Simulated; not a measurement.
# Ge2Tb2Ti2, PBE +U: a self-consistent calculation at fixed positions

Program: an electronic-structure code (development build), plane waves with its own PAW datasets. The cell is strained, with displaced atoms. It was generated, and needn't be a real material.

## Input

Lengths are in Å, energies in eV and positions fractional. Keys for the starting density, mixing and convergence are left out.

```yaml
crystal:
  lattice:
    - [3.917964, 0.00951, -0.022043]
    - [0.00951, 3.951046, 0.018795]
    - [-0.041669, 0.03553, 7.464314]
  atoms:
    - { symbol: Ge, position: [0.257814, 0.242215, 0.242575] }
    - { symbol: Ge, position: [0.745406, 0.768187, 0.760477] }
    - { symbol: Tb, position: [0.251061, 0.254232, 0.64667] }
    - { symbol: Tb, position: [0.754018, 0.751763, 0.350738] }
    - { symbol: Ti, position: [0.742074, 0.247528, 0.992128] }
    - { symbol: Ti, position: [0.251701, 0.751731, 0.996981] }
kpoints:
  mp_grid: { grid: [5, 5, 3], shift: [0.0, 0.0, 0.0] }
magnetization:
  spin_polarized: true
scf:
  occupations: { method: fermi_dirac }
hamiltonian:
  pseudopotentials: { kind: paw }
  xc: pbe
  hubbard:
    projectors: all-electron-ortho-atomic
    sites: [{ species: Ti, l: d, u_eff: 5.05 }]
basis:
  ecutwfc: 420
```

## Result

- Free energy: -33471.7572 eV per cell, -5578.6262 eV per atom (its zero depends on the PAW datasets)
- Energy extrapolated to zero smearing: -33471.5450 eV per cell
- Valence electrons: 90
- k-points at the start of the run: 38
- Spin: collinear
- Total spin moment of the cell: about 17.2 μB

Electrons near each atom are the smooth valence density's integral over a sphere (radii in Å: Ge 1.40, Tb 1.40, Ti 1.40). The spheres may overlap, only waves up to 11 Å⁻¹ are summed, and the values aren't ionic charges. The spin moments are the program's own, from other spheres that don't overlap.

| Atom | Electrons | Spin moment, μB |
|---|---|---|
| Ge 1 | 13.33 | -0.10 |
| Ge 2 | 13.39 | -0.09 |
| Tb 3 | 16.85 | 6.08 |
| Tb 4 | 16.83 | 6.08 |
| Ti 5 | 11.09 | 1.51 |
| Ti 6 | 11.09 | 1.55 |

Long-wave Fourier components of the smooth valence density, as its integral over the cell times exp(-iG·r), in electrons:

| h k l | d, Å | Re | Im |
|---|---|---|---|
| 0 0 1 | 7.464 | 2.63 | 0.56 |
| 0 1 0 | 3.951 | 1.86 | -0.06 |
| 1 0 0 | 3.918 | -1.16 | -0.01 |
| 0 0 2 | 3.732 | -12.5 | 1.46 |
| 0 1 1 | 3.506 | 0.23 | 0.69 |
| 1 0 -1 | 3.485 | 0.12 | 0.50 |
| 0 1 -1 | 3.478 | 0.68 | 0.06 |
| 1 0 1 | 3.453 | -1.50 | 0.22 |
| 1 1 0 | 2.789 | -26.5 | 1.85 |
| 1 -1 0 | 2.775 | 26.2 | 0.24 |
| 0 1 2 | 2.726 | -23.3 | 0.28 |
| 1 0 -2 | 2.717 | 23.1 | -0.63 |
| 0 1 -2 | 2.700 | 20.6 | -0.71 |
| 1 0 2 | 2.687 | -22.3 | -0.04 |

This state isn't known to be the ground state. An open f shell has many self-consistent states, and a run often ends in a higher one.
